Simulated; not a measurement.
# Rb2Fe4S6, r2SCAN: a self-consistent calculation at fixed positions

Program: an electronic-structure code (development build), plane waves with its own PAW datasets. The cell is a slab in vacuum. It was generated, and needn't be a real material.

## Input

Lengths are in Å, energies in eV and positions fractional. Keys for the starting density, mixing and convergence are left out.

```yaml
crystal:
  lattice:
    - [7.393612, 0.0, 0.0]
    - [-1.345455, -7.287791, 0.0]
    - [0.0, 0.0, 15.545658]
  atoms:
    - { symbol: Rb, position: [0.31386, 0.662537, 0.129621] }
    - { symbol: Rb, position: [0.632904, 0.308645, 0.285931] }
    - { symbol: Fe, position: [0.836701, 0.845144, 0.212556] }
    - { symbol: Fe, position: [0.159643, 0.152213, 0.040155] }
    - { symbol: Fe, position: [0.142745, 0.130363, 0.200073] }
    - { symbol: Fe, position: [0.856892, 0.860458, 0.039251] }
    - { symbol: S, position: [0.881294, 0.11379, 0.124432] }
    - { symbol: S, position: [0.091263, 0.830685, 0.292144] }
    - { symbol: S, position: [0.841554, 0.613908, 0.128228] }
    - { symbol: S, position: [0.169305, 0.379678, 0.298833] }
    - { symbol: S, position: [0.591164, 0.812358, 0.296438] }
    - { symbol: S, position: [0.393697, 0.173318, 0.138013] }
kpoints:
  mp_grid: { grid: [3, 3, 1], shift: [0.0, 0.5, 0.0] }
magnetization:
  spin_polarized: false
scf:
  occupations: { method: fermi_dirac }
  lower_state_search: "off"
hamiltonian:
  pseudopotentials: { kind: paw }
  xc: r2scan
basis:
  ecutwfc: 500
```

## Result

- Free energy: -29929.7663 eV per cell, -2494.1472 eV per atom (its zero depends on the PAW datasets)
- Energy extrapolated to zero smearing: -29929.4889 eV per cell
- Valence electrons: 118
- k-points at the start of the run: 5
- Spin: not polarised

Electrons near each atom are the smooth valence density's integral over a sphere (radii in Å: Rb 1.40, Fe 1.40, S 1.32). The spheres may overlap, only waves up to 11 Å⁻¹ are summed, and the values aren't ionic charges.

| Atom | Electrons |
|---|---|
| Rb 1 | 7.45 |
| Rb 2 | 7.46 |
| Fe 3 | 15.89 |
| Fe 4 | 15.34 |
| Fe 5 | 15.87 |
| Fe 6 | 15.39 |
| S 7 | 5.40 |
| S 8 | 5.08 |
| S 9 | 5.32 |
| S 10 | 5.05 |
| S 11 | 5.14 |
| S 12 | 5.43 |

Long-wave Fourier components of the smooth valence density, as the integral over the cell of the density times exp(-iG·r), in electrons:

| h k l | d, Å | Re | Im |
|---|---|---|---|
| 0 0 1 | 15.546 | 49.9 | -82.5 |
| 0 0 2 | 7.773 | -21.2 | -41.8 |
| 0 1 0 | 7.288 | 33.2 | 1.39 |
| 1 0 0 | 7.271 | 31.5 | -1.15 |
| 0 1 1 | 6.599 | 23.2 | -18.9 |
| 0 1 -1 | 6.599 | 20.4 | 19.2 |
| 1 0 1 | 6.586 | 21.7 | -20.0 |
| 1 0 -1 | 6.586 | 21.5 | 14.9 |
| 1 -1 0 | 5.689 | 54.0 | -1.32 |
| 1 -1 1 | 5.343 | 32.2 | -31.6 |
| 1 -1 -1 | 5.343 | 35.2 | 31.5 |
| 0 1 2 | 5.316 | 2.44 | -18.3 |
| 0 1 -2 | 5.316 | 1.30 | 15.7 |
| 1 0 2 | 5.310 | 0.18 | -19.7 |

This state isn't known to be the ground state. Spin polarisation was switched off, and a magnetic state may lie much lower.
